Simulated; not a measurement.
# Sc4Cd2Sn4, a composed functional: a self-consistent calculation at fixed positions

Program: an electronic-structure code (development build), plane waves with its own PAW datasets. The cell is a known structure type with other elements put in, at an estimated volume. It was generated, and needn't be a real material.

## Input

Lengths are in Å, energies in eV and positions fractional. Keys for the starting density, mixing and convergence are left out.

```yaml
crystal:
  lattice:
    - [4.214684, 0.0, 0.0]
    - [2.107342, -8.01244, 0.0]
    - [0.0, 0.0, -7.193847]
  atoms:
    - { symbol: Sc, position: [0.29708, 0.40584, 0.39476] }
    - { symbol: Sc, position: [0.70292, 0.59416, 0.89476] }
    - { symbol: Sc, position: [0.46603, 0.06794, 0.73448] }
    - { symbol: Sc, position: [0.53397, 0.93206, 0.23448] }
    - { symbol: Cd, position: [0.09575, 0.8085, 0.57788] }
    - { symbol: Cd, position: [0.90425, 0.1915, 0.07788] }
    - { symbol: Sn, position: [0.06294, 0.87412, 0.94128] }
    - { symbol: Sn, position: [0.93706, 0.12588, 0.44128] }
    - { symbol: Sn, position: [0.32509, 0.34982, 0.98596] }
    - { symbol: Sn, position: [0.67491, 0.65018, 0.48596] }
kpoints:
  mp_grid: { grid: [5, 3, 3], shift: [0.5, 0.5, 0.0] }
magnetization:
  spin_polarized: false
scf:
  occupations: { method: methfessel_paxton, width: 0.0659 }
  lower_state_search: "off"
hamiltonian:
  pseudopotentials: { kind: paw }
  xc: { exchange: r2scan, correlation: pbesol }
basis:
  ecutwfc: 500
```

## Result

- Free energy: -49324.0276 eV per cell, -4932.4028 eV per atom (its zero depends on the PAW datasets)
- Energy extrapolated to zero smearing: -49324.0277 eV per cell
- Valence electrons: 140
- k-points at the start of the run: 16
- Spin: not polarised

Electrons near each atom are the smooth valence density's integral over a sphere (radii in Å: Sc 1.40, Cd 1.40, Sn 1.40). The spheres may overlap, only waves up to 11 Å⁻¹ are summed, and the values aren't ionic charges.

| Atom | Electrons |
|---|---|
| Sc 1 | 9.32 |
| Sc 2 | 9.32 |
| Sc 3 | 9.41 |
| Sc 4 | 9.41 |
| Cd 5 | 19.12 |
| Cd 6 | 19.12 |
| Sn 7 | 12.54 |
| Sn 8 | 12.54 |
| Sn 9 | 12.63 |
| Sn 10 | 12.63 |

Long-wave Fourier components of the smooth valence density, as its integral over the cell times exp(-iG·r), in electrons:

| h k l | d, Å | Re | Im |
|---|---|---|---|
| 0 1 0 | 8.012 | 18.0 | 0.00 |
| 0 1 1 | 5.353 | -18.2 | -23.4 |
| 0 1 -1 | 5.353 | 18.2 | -23.4 |
| 1 0 0 | 4.076 | 16.0 | 0.00 |
| 1 1 0 | 4.076 | 16.0 | 0.00 |
| 0 2 0 | 4.006 | -14.0 | 0.00 |
| 0 0 2 | 3.597 | 38.9 | 2.38 |
| 1 0 1 | 3.546 | 6.64 | 2.34 |
| 1 0 -1 | 3.546 | -6.64 | 2.34 |
| 1 1 1 | 3.546 | -6.64 | -2.34 |
| 1 1 -1 | 3.546 | 6.64 | -2.34 |
| 0 2 1 | 3.500 | 1.00 | 8.32 |
| 0 2 -1 | 3.500 | -1.00 | 8.32 |
| 1 2 0 | 3.309 | 17.2 | 0.00 |

This state isn't known to be the ground state.
